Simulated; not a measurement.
# As4Te6, a composed functional: a self-consistent calculation at fixed positions

Program: an electronic-structure code (development build), plane waves with its own PAW datasets. The cell matches entry 9017478 of the Crystallography Open Database, at 1.030 times its volume per atom.

## Input

Lengths are in Å, energies in eV and positions fractional. Keys for the starting density, mixing and convergence are left out.

```yaml
crystal:
  lattice:
    - [7.23884878, 2.0272008, 0.0]
    - [7.23884878, -2.0272008, 0.0]
    - [0.88057765, 0.0, -9.94511892]
  atoms:
    - { symbol: As, position: [0.6129, 0.6129, 0.5596] }
    - { symbol: As, position: [0.3871, 0.3871, 0.4404] }
    - { symbol: As, position: [0.201, 0.201, 0.8592] }
    - { symbol: As, position: [0.799, 0.799, 0.1408] }
    - { symbol: Te, position: [0.0289, 0.0289, 0.7116] }
    - { symbol: Te, position: [0.9711, 0.9711, 0.2884] }
    - { symbol: Te, position: [0.778, 0.778, 0.6594] }
    - { symbol: Te, position: [0.222, 0.222, 0.3406] }
    - { symbol: Te, position: [0.3747, 0.3747, 0.9637] }
    - { symbol: Te, position: [0.6253, 0.6253, 0.0363] }
kpoints:
  mp_grid: { grid: [5, 5, 2], shift: [0.0, 0.0, 0.0] }
magnetization:
  spin_polarized: false
scf:
  occupations: { method: fermi_dirac, width: 0.0735 }
  lower_state_search: "off"
hamiltonian:
  pseudopotentials: { kind: paw }
  xc: { exchange: { rpbe: 0.33, rpw86: 0.67 }, correlation: pbe }
basis:
  ecutwfc: 420
```

## Result

- Free energy: -61623.5173 eV per cell, -6162.3517 eV per atom (its zero depends on the PAW datasets)
- Energy extrapolated to zero smearing: -61623.5141 eV per cell
- Valence electrons: 156
- k-points at the start of the run: 18
- Spin: not polarised

Electrons near each atom are the smooth valence density's integral over a sphere (radii in Å: As 1.40, Te 1.40). The spheres may overlap, only waves up to 11 Å⁻¹ are summed, and the values aren't ionic charges.

| Atom | Electrons |
|---|---|
| As 1 | 13.83 |
| As 2 | 13.83 |
| As 3 | 13.79 |
| As 4 | 13.79 |
| Te 5 | 14.03 |
| Te 6 | 14.03 |
| Te 7 | 14.06 |
| Te 8 | 14.06 |
| Te 9 | 14.03 |
| Te 10 | 14.03 |

Long-wave Fourier components of the smooth valence density, as its integral over the cell times exp(-iG·r), in electrons:

| h k l | d, Å | Re | Im |
|---|---|---|---|
| 0 0 1 | 9.945 | -2.59 | 0.00 |
| 1 1 0 | 7.211 | -18.6 | 0.00 |
| 1 1 1 | 6.099 | 6.95 | 0.00 |
| 1 1 -1 | 5.607 | -26.2 | 0.00 |
| 0 0 2 | 4.973 | 3.11 | 0.00 |
| 1 1 2 | 4.274 | -13.3 | 0.00 |
| 1 1 -2 | 3.935 | 5.44 | 0.00 |
| 0 1 0 | 3.903 | -0.21 | 0.00 |
| 1 0 0 | 3.903 | -0.21 | 0.00 |
| 0 1 1 | 3.663 | -1.63 | 0.00 |
| 1 0 1 | 3.663 | -1.63 | 0.00 |
| 2 2 0 | 3.605 | -2.79 | 0.00 |
| 0 1 -1 | 3.604 | -2.48 | 0.00 |
| 1 0 -1 | 3.604 | -2.48 | 0.00 |

This state isn't known to be the ground state.
